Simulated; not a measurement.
# Cu4S8Sb4, PBE: a self-consistent calculation at fixed positions

Program: an electronic-structure code (development build), plane waves with its own PAW datasets. The cell is a crystal's, with a point defect. It was generated, and needn't be a real material.

## Input

Lengths are in Å, energies in eV and positions fractional. Keys for the starting density, mixing and convergence are left out.

```yaml
crystal:
  lattice:
    - [5.891578, -0.226813, -0.149215]
    - [-0.143146, 3.853239, -0.047105]
    - [-0.359619, -0.179883, 14.230328]
  atoms:
    - { symbol: Cu, position: [0.76369, 0.728031, 0.174607] }
    - { symbol: Cu, position: [0.751898, 0.263615, 0.680098] }
    - { symbol: S, position: [0.254552, 0.725727, 0.328748] }
    - { symbol: Cu, position: [0.239591, 0.256564, 0.827309] }
    - { symbol: Sb, position: [0.228683, 0.23416, 0.064746] }
    - { symbol: Sb, position: [0.276993, 0.740262, 0.566254] }
    - { symbol: Sb, position: [0.721343, 0.246254, 0.437006] }
    - { symbol: Sb, position: [0.790248, 0.718014, 0.937864] }
    - { symbol: S, position: [0.619364, 0.233394, 0.090543] }
    - { symbol: S, position: [0.880076, 0.746976, 0.593011] }
    - { symbol: Cu, position: [0.12761, 0.226814, 0.408534] }
    - { symbol: S, position: [0.376705, 0.742884, 0.913402] }
    - { symbol: S, position: [0.131359, 0.764671, 0.173383] }
    - { symbol: S, position: [0.354315, 0.271249, 0.685052] }
    - { symbol: S, position: [0.619668, 0.769502, 0.324898] }
    - { symbol: S, position: [0.875272, 0.245628, 0.821175] }
kpoints:
  mp_grid: { grid: [3, 5, 2], shift: [0.5, 0.0, 0.5] }
magnetization:
  spin_polarized: false
scf:
  occupations: { method: fermi_dirac }
  lower_state_search: "off"
hamiltonian:
  pseudopotentials: { kind: paw }
  xc: pbe
basis:
  ecutwfc: 420
```

## Result

- Free energy: -59655.2552 eV per cell, -3728.4534 eV per atom (its zero depends on the PAW datasets)
- Energy extrapolated to zero smearing: -59655.1947 eV per cell
- Valence electrons: 184
- k-points at the start of the run: 15
- Spin: not polarised

Electrons near each atom are the smooth valence density's integral over a sphere (radii in Å: Cu 1.40, S 1.32, Sb 1.40). The spheres may overlap, only waves up to 11 Å⁻¹ are summed, and the values aren't ionic charges.

| Atom | Electrons |
|---|---|
| Cu 1 | 18.74 |
| Cu 2 | 18.75 |
| S 3 | 5.46 |
| Cu 4 | 18.93 |
| Sb 5 | 13.12 |
| Sb 6 | 13.05 |
| Sb 7 | 13.08 |
| Sb 8 | 12.99 |
| S 9 | 5.47 |
| S 10 | 5.40 |
| Cu 11 | 18.58 |
| S 12 | 5.39 |
| S 13 | 5.52 |
| S 14 | 5.45 |
| S 15 | 5.49 |
| S 16 | 5.59 |

Long-wave Fourier components of the smooth valence density, as its integral over the cell times exp(-iG·r), in electrons:

| h k l | d, Å | Re | Im |
|---|---|---|---|
| 0 0 1 | 14.213 | -3.81 | 5.00 |
| 0 0 2 | 7.106 | 3.20 | 1.74 |
| 1 0 0 | 5.873 | 12.2 | 2.31 |
| 1 0 -1 | 5.530 | -9.97 | 5.40 |
| 1 0 1 | 5.331 | 2.54 | -1.63 |
| 0 0 3 | 4.738 | -10.1 | -17.0 |
| 1 0 -2 | 4.647 | -18.4 | -19.5 |
| 1 0 2 | 4.416 | 22.8 | -4.07 |
| 0 1 0 | 3.844 | -3.36 | -25.1 |
| 1 0 -3 | 3.785 | 2.63 | 17.2 |
| 0 1 -1 | 3.737 | -30.1 | 18.7 |
| 0 1 1 | 3.685 | 24.8 | 11.6 |
| 1 0 3 | 3.597 | -14.5 | 2.95 |
| 0 0 4 | 3.553 | -36.0 | 22.2 |

This state isn't known to be the ground state.
